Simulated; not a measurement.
# LiCaU, a composed functional: a self-consistent calculation at fixed positions

Program: an electronic-structure code (development build), plane waves with its own PAW datasets. The cell matches entry 1525426 of the Crystallography Open Database, at 1.027 times its volume per atom.

## Input

Lengths are in Å, energies in eV and positions fractional. Keys for the starting density, mixing and convergence are left out.

```yaml
crystal:
  lattice:
    - [0.0, 5.287204, 0.0]
    - [5.287204, 0.0, 0.0]
    - [2.643602, 2.643602, -5.565133]
  atoms:
    - { symbol: Li, position: [0.0, 0.0, 0.0] }
    - { symbol: Ca, position: [0.25, 0.75, 0.5] }
    - { symbol: U, position: [0.5, 0.5, 0.0] }
kpoints:
  mp_grid: { grid: [2, 2, 2], shift: [0, 0, 0] }
magnetization:
  spin_polarized: false
scf:
  occupations: { method: fermi_dirac }
hamiltonian:
  pseudopotentials: { kind: paw }
  xc:
    exchange: hjs_pbesol
    correlation: pbesol
    exx: { coeff: 0.242, omega: 0.2 }
basis:
  ecutwfc: 420
```

## Result

The hybrid ran on the mesh above. Its free energy and density were then corrected to a 4×4×3 mesh, by adding the change that a PBEsol run showed between the two meshes.

- Free energy: -15948.9530 eV per cell, -5316.3177 eV per atom (its zero depends on the PAW datasets)
- Valence electrons: 27
- Spin: not polarised

Electrons near each atom are the smooth valence density's integral over a sphere (radii in Å: Li 1.40, Ca 1.40, U 1.40). The spheres may overlap, only waves up to 11 Å⁻¹ are summed, and the values aren't ionic charges.

| Atom | Electrons |
|---|---|
| Li 1 | 2.37 |
| Ca 2 | 8.26 |
| U 3 | 10.68 |

Long-wave Fourier components of the smooth valence density, as the integral over the cell of the density times exp(-iG·r), in electrons:

| h k l | d, Å | Re | Im |
|---|---|---|---|
| 0 0 1 | 5.565 | 4.67 | 0.00 |
| 0 1 0 | 4.776 | -6.83 | 7.40 |
| 0 1 1 | 4.776 | -6.82 | -7.35 |
| 1 0 0 | 4.776 | -6.83 | -7.40 |
| 1 0 1 | 4.776 | -6.82 | 7.35 |
| 1 1 1 | 3.739 | 2.72 | 0.00 |
| 1 -1 0 | 3.739 | 2.71 | 0.02 |
| 1 1 0 | 3.103 | 13.3 | 0.00 |
| 1 1 2 | 3.103 | 13.2 | 0.00 |
| 1 -1 1 | 3.103 | 13.2 | 0.04 |
| 1 -1 -1 | 3.103 | 13.2 | 0.04 |
| 0 1 2 | 3.037 | -3.86 | 5.38 |
| 0 1 -1 | 3.037 | -3.83 | -5.33 |
| 1 0 2 | 3.037 | -3.86 | -5.38 |

A later search on this cell and these settings reached a lower state, so the state above isn't the ground state.
